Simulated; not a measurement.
# Cs4Ag11Se8Cu, PBE: a self-consistent calculation at fixed positions

Program: an electronic-structure code (development build), plane waves with its own PAW datasets. The cell is a crystal's, with a point defect. It was generated, and needn't be a real material.

## Input

Lengths are in Å, energies in eV and positions fractional. Keys for the starting density, mixing and convergence are left out.

```yaml
crystal:
  lattice:
    - [0.104317, 9.008693, 0.131113]
    - [8.454268, -2.153858, -0.186704]
    - [3.697505, -0.08289, -8.405601]
  atoms:
    - { symbol: Cs, position: [0.067332, 0.273162, 0.954319] }
    - { symbol: Cs, position: [0.566598, 0.270878, 0.954119] }
    - { symbol: Cs, position: [0.418858, 0.726674, 0.042803] }
    - { symbol: Cs, position: [0.932766, 0.729725, 0.045498] }
    - { symbol: Ag, position: [0.293174, 0.180782, 0.362471] }
    - { symbol: Ag, position: [0.791962, 0.183425, 0.369177] }
    - { symbol: Ag, position: [0.201524, 0.817218, 0.630617] }
    - { symbol: Ag, position: [0.707335, 0.820071, 0.634274] }
    - { symbol: Se, position: [0.261694, 0.041338, 0.772645] }
    - { symbol: Se, position: [0.757575, 0.049384, 0.771094] }
    - { symbol: Se, position: [0.242291, 0.9562, 0.232239] }
    - { symbol: Se, position: [0.746736, 0.957233, 0.233153] }
    - { symbol: Ag, position: [0.028753, 0.117755, 0.60224] }
    - { symbol: Ag, position: [0.535851, 0.113306, 0.594941] }
    - { symbol: Ag, position: [0.475858, 0.886376, 0.395907] }
    - { symbol: Cu, position: [0.967828, 0.887109, 0.400591] }
    - { symbol: Se, position: [0.094991, 0.387466, 0.316115] }
    - { symbol: Se, position: [0.590795, 0.372995, 0.326679] }
    - { symbol: Se, position: [0.399772, 0.603438, 0.685927] }
    - { symbol: Se, position: [0.912738, 0.605593, 0.688984] }
    - { symbol: Ag, position: [0.343619, 0.366812, 0.564392] }
    - { symbol: Ag, position: [0.839102, 0.382403, 0.558875] }
    - { symbol: Ag, position: [0.148545, 0.618652, 0.443162] }
    - { symbol: Ag, position: [0.649239, 0.621826, 0.437056] }
kpoints:
  mp_grid: { grid: [2, 3, 2], shift: [0.0, 0.5, 0.5] }
magnetization:
  spin_polarized: false
scf:
  occupations: { method: fermi_dirac }
  lower_state_search: "off"
hamiltonian:
  pseudopotentials: { kind: paw }
  xc: pbe
basis:
  ecutwfc: 420
```

## Result

- Free energy: -156566.7517 eV per cell, -6523.6147 eV per atom (its zero depends on the PAW datasets)
- Energy extrapolated to zero smearing: -156566.7422 eV per cell
- Valence electrons: 392
- k-points at the start of the run: 6
- Spin: not polarised

Electrons near each atom are the smooth valence density's integral over a sphere (radii in Å: Cs 1.40, Ag 1.40, Se 1.40, Cu 1.40). The spheres may overlap, only waves up to 11 Å⁻¹ are summed, and the values aren't ionic charges.

| Atom | Electrons |
|---|---|
| Cs 1 | 6.70 |
| Cs 2 | 6.70 |
| Cs 3 | 6.70 |
| Cs 4 | 6.69 |
| Ag 5 | 18.01 |
| Ag 6 | 18.03 |
| Ag 7 | 17.99 |
| Ag 8 | 17.95 |
| Se 9 | 15.01 |
| Se 10 | 15.02 |
| Se 11 | 14.99 |
| Se 12 | 15.00 |
| Ag 13 | 18.04 |
| Ag 14 | 18.11 |
| Ag 15 | 18.04 |
| Cu 16 | 18.21 |
| Se 17 | 14.96 |
| Se 18 | 15.03 |
| Se 19 | 14.94 |
| Se 20 | 14.95 |
| Ag 21 | 18.04 |
| Ag 22 | 18.03 |
| Ag 23 | 18.00 |
| Ag 24 | 18.00 |

Long-wave Fourier components of the smooth valence density, as the integral over the cell of the density times exp(-iG·r), in electrons:

| h k l | d, Å | Re | Im |
|---|---|---|---|
| 1 0 0 | 8.721 | 1.26 | 0.30 |
| 0 0 1 | 8.334 | -161 | 0.10 |
| 0 1 0 | 7.697 | 40.5 | -3.52 |
| 0 1 1 | 7.414 | -6.82 | -0.82 |
| 1 -1 0 | 6.659 | -2.39 | -1.14 |
| 1 0 1 | 6.315 | 0.65 | -1.88 |
| 1 -1 -1 | 6.162 | 0.63 | 2.31 |
| 1 0 -1 | 5.772 | -0.40 | -3.57 |
| 1 1 1 | 5.245 | -0.61 | -1.98 |
| 1 1 0 | 5.164 | -0.19 | 5.20 |
| 0 1 -1 | 4.748 | 18.1 | 4.99 |
| 1 -1 1 | 4.585 | -0.28 | 0.11 |
| 0 1 2 | 4.550 | -18.3 | 2.11 |
| 2 0 0 | 4.360 | -35.1 | -1.42 |

This state isn't known to be the ground state.
